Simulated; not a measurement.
# Rb2MgF6As, r2SCAN: a self-consistent calculation at fixed positions

Program: an electronic-structure code (development build), plane waves with its own PAW datasets. The cell is a known structure type with other elements put in, then strained and with its atoms displaced. It was generated, and needn't be a real material.

## Input

Lengths are in Å, energies in eV and positions fractional. Keys for the starting density, mixing and convergence are left out.

```yaml
crystal:
  lattice:
    - [0.005926, 4.419988, 4.429246]
    - [4.416826, 0.004973, 4.430199]
    - [4.421576, 4.425689, 0.000224]
  atoms:
    - { symbol: Rb, position: [0.250907, 0.23412, 0.242563] }
    - { symbol: Rb, position: [0.763114, 0.753111, 0.730201] }
    - { symbol: Mg, position: [0.529482, 0.494072, 0.486002] }
    - { symbol: F, position: [0.775645, 0.21359, 0.213875] }
    - { symbol: F, position: [0.224101, 0.774038, 0.226289] }
    - { symbol: F, position: [0.227004, 0.781581, 0.787232] }
    - { symbol: F, position: [0.798745, 0.223284, 0.768693] }
    - { symbol: F, position: [0.224572, 0.224325, 0.771972] }
    - { symbol: F, position: [0.793397, 0.757686, 0.23737] }
    - { symbol: As, position: [0.983209, 0.006446, 0.994532] }
kpoints:
  mp_grid: { grid: [4, 4, 4], shift: [0.5, 0.5, 0.0] }
magnetization:
  spin_polarized: false
scf:
  occupations: { method: fermi_dirac }
  lower_state_search: "off"
hamiltonian:
  pseudopotentials: { kind: paw }
  xc: r2scan
basis:
  ecutwfc: 500
```

## Result

- Free energy: -18210.9951 eV per cell, -1821.0995 eV per atom (its zero depends on the PAW datasets)
- Energy extrapolated to zero smearing: -18210.9540 eV per cell
- Valence electrons: 85
- k-points at the start of the run: 32
- Spin: not polarised

Electrons near each atom are the smooth valence density's integral over a sphere (radii in Å: Rb 1.40, Mg 1.40, F 0.96, As 1.40). The spheres may overlap, only waves up to 11 Å⁻¹ are summed, and the values aren't ionic charges.

| Atom | Electrons |
|---|---|
| Rb 1 | 7.45 |
| Rb 2 | 7.45 |
| Mg 3 | 8.67 |
| F 4 | 6.76 |
| F 5 | 6.71 |
| F 6 | 6.75 |
| F 7 | 6.78 |
| F 8 | 6.71 |
| F 9 | 6.74 |
| As 10 | 14.88 |

Long-wave Fourier components of the smooth valence density, as its integral over the cell times exp(-iG·r), in electrons:

| h k l | d, Å | Re | Im |
|---|---|---|---|
| 1 1 1 | 5.110 | 12.4 | 1.36 |
| 0 0 1 | 5.110 | 9.69 | -0.41 |
| 0 1 0 | 5.103 | 11.0 | -0.57 |
| 1 0 0 | 5.101 | 12.4 | 2.28 |
| 1 1 0 | 4.430 | 21.1 | -1.09 |
| 1 0 1 | 4.420 | 21.2 | -0.28 |
| 0 1 1 | 4.416 | 22.0 | -0.05 |
| 0 1 -1 | 3.129 | 15.4 | -2.13 |
| 2 1 1 | 3.129 | 16.4 | 2.63 |
| 1 1 2 | 3.128 | 16.6 | 2.64 |
| 1 2 1 | 3.128 | 16.6 | 0.57 |
| 1 0 -1 | 3.127 | 15.7 | -2.99 |
| 1 -1 0 | 3.120 | 15.9 | -1.09 |
| 2 2 1 | 2.671 | 4.72 | 2.83 |

This state isn't known to be the ground state.
